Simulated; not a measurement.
# EuAu2S2, PBE: a self-consistent calculation at fixed positions

Program: an electronic-structure code (development build), plane waves with its own PAW datasets. The cell is a known structure type with other elements put in, then strained and with its atoms displaced. It was generated, and needn't be a real material.

## Input

Lengths are in Å, energies in eV and positions fractional. Keys for the starting density, mixing and convergence are left out.

```yaml
crystal:
  lattice:
    - [4.542275, -0.011935, 0.016089]
    - [-2.281474, 3.974708, 0.026155]
    - [0.026424, 0.064856, 7.648053]
  atoms:
    - { symbol: Eu, position: [0.039663, 0.06252, 0.019309] }
    - { symbol: Au, position: [0.705886, 0.362414, 0.24733] }
    - { symbol: Au, position: [0.363795, 0.703061, 0.750175] }
    - { symbol: S, position: [0.716859, 0.36034, 0.617525] }
    - { symbol: S, position: [0.300502, 0.648774, 0.382068] }
kpoints:
  mp_grid: { grid: [5, 5, 3], shift: [0.0, 0.0, 0.5] }
magnetization:
  spin_polarized: false
scf:
  occupations: { method: fermi_dirac }
  lower_state_search: "off"
hamiltonian:
  pseudopotentials: { kind: paw }
  xc: pbe
basis:
  ecutwfc: 420
```

## Result

- Free energy: -36862.8611 eV per cell, -7372.5722 eV per atom (its zero depends on the PAW datasets)
- Energy extrapolated to zero smearing: -36862.3767 eV per cell
- Valence electrons: 67
- k-points at the start of the run: 38
- Spin: not polarised

Electrons near each atom are the smooth valence density's integral over a sphere (radii in Å: Eu 1.40, Au 1.40, S 1.32). The spheres may overlap, only waves up to 11 Å⁻¹ are summed, and the values aren't ionic charges.

| Atom | Electrons |
|---|---|
| Eu 1 | 14.57 |
| Au 2 | 17.73 |
| Au 3 | 17.65 |
| S 4 | 4.97 |
| S 5 | 5.01 |

Long-wave Fourier components of the smooth valence density, as its integral over the cell times exp(-iG·r), in electrons:

| h k l | d, Å | Re | Im |
|---|---|---|---|
| 0 0 1 | 7.647 | 7.50 | -1.83 |
| 0 1 0 | 3.968 | -7.11 | -1.59 |
| 1 -1 0 | 3.951 | -8.27 | 2.00 |
| 1 0 0 | 3.933 | -3.79 | 0.15 |
| 0 0 2 | 3.824 | -16.1 | -3.24 |
| 0 1 1 | 3.547 | -7.17 | -0.94 |
| 1 0 1 | 3.519 | 29.7 | -8.59 |
| 1 -1 -1 | 3.514 | 31.8 | 2.38 |
| 1 -1 1 | 3.507 | -5.26 | 0.21 |
| 0 1 -1 | 3.498 | 32.3 | -7.74 |
| 1 0 -1 | 3.477 | -6.61 | 3.57 |
| 0 1 2 | 2.777 | 13.4 | -7.14 |
| 1 0 2 | 2.762 | 22.5 | -6.63 |
| 1 -1 -2 | 2.751 | 23.6 | 2.90 |

This state isn't known to be the ground state.
